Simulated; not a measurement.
# Mg2Tl2Ca, HSE06: a self-consistent calculation at fixed positions

Program: an electronic-structure code (development build), plane waves with its own PAW datasets. The cell is a known structure type with other elements put in, at an estimated volume. It was generated, and needn't be a real material.

## Input

Lengths are in Å, energies in eV and positions fractional. Keys for the starting density, mixing and convergence are left out.

```yaml
crystal:
  lattice:
    - [4.689612, 0.0, 0.0]
    - [-2.344806, 4.061324, 0.0]
    - [0.0, 0.0, 7.812694]
  atoms:
    - { symbol: Mg, position: [0.3333, 0.6667, 0.6286] }
    - { symbol: Mg, position: [0.6667, 0.3333, 0.3714] }
    - { symbol: Tl, position: [0.3333, 0.6667, 0.2571] }
    - { symbol: Tl, position: [0.6667, 0.3333, 0.7429] }
    - { symbol: Ca, position: [0.0, 0.0, 0.0] }
kpoints:
  mp_grid: { grid: [3, 3, 1], shift: [0, 0, 0] }
magnetization:
  spin_polarized: false
scf:
  occupations: { method: fermi_dirac, width: 0.0749 }
hamiltonian:
  pseudopotentials: { kind: paw }
  xc: hse06
basis:
  ecutwfc: 420
```

## Result

The hybrid ran on the mesh above. Its free energy and density were then corrected to a 5×5×3 mesh, by adding the change that a PBE run showed between the two meshes.

- Free energy: -28561.4047 eV per cell, -5712.2809 eV per atom (its zero depends on the PAW datasets)
- Valence electrons: 56
- k-points at the start of the run: 4
- Spin: not polarised

Electrons near each atom are the smooth valence density's integral over a sphere (radii in Å: Mg 1.40, Tl 1.40, Ca 1.40). The spheres may overlap, only waves up to 11 Å⁻¹ are summed, and the values aren't ionic charges.

| Atom | Electrons |
|---|---|
| Mg 1 | 8.90 |
| Mg 2 | 8.90 |
| Tl 3 | 11.40 |
| Tl 4 | 11.40 |
| Ca 5 | 8.29 |

Long-wave Fourier components of the smooth valence density, as its integral over the cell times exp(-iG·r), in electrons:

| h k l | d, Å | Re | Im |
|---|---|---|---|
| 0 0 1 | 7.813 | -5.06 | 0.00 |
| 0 1 0 | 4.061 | -10.1 | 0.00 |
| 1 0 0 | 4.061 | -10.1 | 0.00 |
| 1 -1 0 | 4.061 | -10.1 | 0.00 |
| 0 0 2 | 3.906 | -11.5 | 0.00 |
| 0 1 1 | 3.603 | 16.6 | 0.00 |
| 0 1 -1 | 3.603 | 7.22 | 0.00 |
| 1 0 1 | 3.603 | 7.22 | 0.00 |
| 1 0 -1 | 3.603 | 16.6 | 0.00 |
| 1 -1 1 | 3.603 | 16.6 | 0.00 |
| 1 -1 -1 | 3.603 | 7.23 | 0.00 |
| 0 1 2 | 2.815 | 22.8 | 0.00 |
| 0 1 -2 | 2.815 | 1.09 | 0.00 |
| 1 0 2 | 2.815 | 1.09 | 0.00 |

This state isn't known to be the ground state.
